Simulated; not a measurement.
# Ga16N15C, r2SCAN: a self-consistent calculation at fixed positions

Program: an electronic-structure code (development build), plane waves with its own PAW datasets. The cell is a crystal's, with a point defect. It was generated, and needn't be a real material.

## Input

Lengths are in Å, energies in eV and positions fractional. Keys for the starting density, mixing and convergence are left out.

```yaml
crystal:
  lattice:
    - [6.35691293, 0.0, 0.0]
    - [-3.17845647, 5.50524809, 0.0]
    - [0.0, 0.0, 10.26641439]
  atoms:
    - { symbol: Ga, position: [0.166666667, 0.833333333, 0.0] }
    - { symbol: Ga, position: [0.166666667, 0.833333333, 0.5] }
    - { symbol: Ga, position: [0.162356395, 0.331178197, 0.999217686] }
    - { symbol: Ga, position: [0.166666667, 0.333333333, 0.5] }
    - { symbol: Ga, position: [0.668821803, 0.837643605, 0.999217686] }
    - { symbol: Ga, position: [0.666666667, 0.833333333, 0.5] }
    - { symbol: Ga, position: [0.668821803, 0.331178197, 0.999217686] }
    - { symbol: Ga, position: [0.666666667, 0.333333333, 0.5] }
    - { symbol: Ga, position: [0.333333333, 0.666666667, 0.25] }
    - { symbol: Ga, position: [0.333333333, 0.666666667, 0.75] }
    - { symbol: Ga, position: [0.333333333, 0.166666667, 0.25] }
    - { symbol: Ga, position: [0.333333333, 0.166666667, 0.75] }
    - { symbol: Ga, position: [0.833333333, 0.666666667, 0.25] }
    - { symbol: Ga, position: [0.833333333, 0.666666667, 0.75] }
    - { symbol: Ga, position: [0.833333333, 0.166666667, 0.25] }
    - { symbol: Ga, position: [0.833333333, 0.166666667, 0.75244014] }
    - { symbol: "N", position: [0.166666667, 0.833333333, 0.1895] }
    - { symbol: "N", position: [0.166666667, 0.833333333, 0.6895] }
    - { symbol: "N", position: [0.166666667, 0.333333333, 0.1895] }
    - { symbol: "N", position: [0.166666667, 0.333333333, 0.6895] }
    - { symbol: "N", position: [0.666666667, 0.833333333, 0.1895] }
    - { symbol: "N", position: [0.666666667, 0.833333333, 0.6895] }
    - { symbol: "N", position: [0.666666667, 0.333333333, 0.1895] }
    - { symbol: "N", position: [0.666666667, 0.333333333, 0.6895] }
    - { symbol: "N", position: [0.333333333, 0.666666667, 0.4395] }
    - { symbol: "N", position: [0.333333333, 0.666666667, 0.9395] }
    - { symbol: "N", position: [0.333333333, 0.166666667, 0.4395] }
    - { symbol: "N", position: [0.333333333, 0.166666667, 0.9395] }
    - { symbol: "N", position: [0.833333333, 0.666666667, 0.4395] }
    - { symbol: "N", position: [0.833333333, 0.666666667, 0.9395] }
    - { symbol: "N", position: [0.833333333, 0.166666667, 0.4395] }
    - { symbol: C, position: [0.833333333, 0.166666667, 0.9395], spin: 1.0 }
kpoints:
  mp_grid: { grid: [3, 3, 2], shift: [0.0, 0.0, 0.0] }
magnetization:
  spin_polarized: true
scf:
  occupations: { method: fermi_dirac }
hamiltonian:
  pseudopotentials: { kind: paw }
  xc: r2scan
basis:
  ecutwfc: 500
```

## Result

- Free energy: -66685.2171 eV per cell, -2083.9130 eV per atom (its zero depends on the PAW datasets)
- Energy extrapolated to zero smearing: -66685.1449 eV per cell
- Valence electrons: 287
- k-points at the start of the run: 6
- Spin: collinear, with every site's spin moment under 0.01 μB

Electrons near each atom are the smooth valence density's integral over a sphere (radii in Å: Ga 1.40, N 1.02, C 1.06). The spheres may overlap, only waves up to 11 Å⁻¹ are summed, and the values aren't ionic charges.

| Atom | Electrons |
|---|---|
| Ga 1 | 13.03 |
| Ga 2 | 13.04 |
| Ga 3 | 13.07 |
| Ga 4 | 13.04 |
| Ga 5 | 13.07 |
| Ga 6 | 13.04 |
| Ga 7 | 13.07 |
| Ga 8 | 13.04 |
| Ga 9 | 13.04 |
| Ga 10 | 13.04 |
| Ga 11 | 13.04 |
| Ga 12 | 13.04 |
| Ga 13 | 13.04 |
| Ga 14 | 13.04 |
| Ga 15 | 13.04 |
| Ga 16 | 13.09 |
| N 17 | 5.05 |
| N 18 | 5.06 |
| N 19 | 5.05 |
| N 20 | 5.05 |
| N 21 | 5.05 |
| N 22 | 5.05 |
| N 23 | 5.05 |
| N 24 | 5.05 |
| N 25 | 5.06 |
| N 26 | 5.03 |
| N 27 | 5.06 |
| N 28 | 5.03 |
| N 29 | 5.06 |
| N 30 | 5.03 |
| N 31 | 5.06 |
| C 32 | 4.07 |

Long-wave Fourier components of the smooth valence density, as its integral over the cell times exp(-iG·r), in electrons:

| h k l | d, Å | Re | Im |
|---|---|---|---|
| 0 0 1 | 10.266 | -0.71 | -0.18 |
| 0 1 0 | 5.505 | 0.05 | 0.49 |
| 1 -1 0 | 5.505 | -0.05 | -0.49 |
| 1 0 0 | 5.505 | 0.05 | -0.49 |
| 0 0 2 | 5.133 | -0.70 | -0.01 |
| 0 1 1 | 4.852 | -0.09 | 0.12 |
| 0 1 -1 | 4.852 | 0.41 | 0.51 |
| 1 0 1 | 4.852 | 0.41 | -0.51 |
| 1 0 -1 | 4.852 | -0.09 | -0.12 |
| 1 -1 1 | 4.852 | 0.09 | -0.12 |
| 1 -1 -1 | 4.852 | -0.41 | -0.51 |
| 0 1 2 | 3.754 | -0.09 | 0.12 |
| 0 1 -2 | 3.754 | 0.34 | 0.55 |
| 1 0 2 | 3.754 | 0.34 | -0.55 |

This state isn't known to be the ground state.
